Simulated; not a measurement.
# ErRu3B2, r2SCAN: a self-consistent calculation at fixed positions

Program: an electronic-structure code (development build), plane waves with its own PAW datasets. The cell is a known structure type with other elements put in, at an estimated volume. It was generated, and needn't be a real material.

## Input

Lengths are in Å, energies in eV and positions fractional. Keys for the starting density, mixing and convergence are left out.

```yaml
crystal:
  lattice:
    - [5.52670475, 0.0, 0.0]
    - [-2.76335288, 4.78627136, 0.0]
    - [0.0, 0.0, 2.98740835]
  atoms:
    - { symbol: Er, position: [0.0, 0.0, 0.0] }
    - { symbol: Ru, position: [0.5, 0.0, 0.5] }
    - { symbol: Ru, position: [0.5, 0.5, 0.5] }
    - { symbol: Ru, position: [0.0, 0.5, 0.5] }
    - { symbol: B, position: [0.3333, 0.6667, 0.0] }
    - { symbol: B, position: [0.6666, 0.3333, 0.0] }
kpoints:
  mp_grid: { grid: [4, 4, 6], shift: [0.0, 0.0, 0.5] }
magnetization:
  spin_polarized: false
scf:
  occupations: { method: fermi_dirac, width: 0.0887 }
  lower_state_search: standard
hamiltonian:
  pseudopotentials: { kind: paw }
  xc: r2scan
basis:
  ecutwfc: 500
```

## Result

- Free energy: -30084.5855 eV per cell, -5014.0976 eV per atom (its zero depends on the PAW datasets)
- Energy extrapolated to zero smearing: -30084.4108 eV per cell
- Valence electrons: 76
- k-points at the start of the run: 21
- Spin: not polarised

Electrons near each atom are the smooth valence density's integral over a sphere (radii in Å: Er 1.40, Ru 1.40, B 1.15). The spheres may overlap, only waves up to 11 Å⁻¹ are summed, and the values aren't ionic charges.

| Atom | Electrons |
|---|---|
| Er 1 | 20.04 |
| Ru 2 | 15.52 |
| Ru 3 | 15.52 |
| Ru 4 | 15.52 |
| B 5 | 3.17 |
| B 6 | 3.17 |

Long-wave Fourier components of the smooth valence density, as its integral over the cell times exp(-iG·r), in electrons:

| h k l | d, Å | Re | Im |
|---|---|---|---|
| 0 1 0 | 4.786 | 3.02 | 0.00 |
| 1 0 0 | 4.786 | 3.02 | 0.00 |
| 1 -1 0 | 4.786 | 3.02 | 0.00 |
| 0 0 1 | 2.987 | -11.6 | 0.00 |
| 1 -2 0 | 2.763 | 7.00 | 0.00 |
| 1 1 0 | 2.763 | 7.00 | 0.00 |
| 2 -1 0 | 2.763 | 7.01 | 0.00 |
| 0 1 1 | 2.534 | 19.9 | 0.00 |
| 0 1 -1 | 2.534 | 19.9 | 0.00 |
| 1 0 1 | 2.534 | 19.9 | 0.00 |
| 1 0 -1 | 2.534 | 19.9 | 0.00 |
| 1 -1 1 | 2.534 | 19.9 | 0.00 |
| 1 -1 -1 | 2.534 | 19.9 | 0.00 |
| 0 2 0 | 2.393 | 33.8 | 0.00 |

This state isn't known to be the ground state.
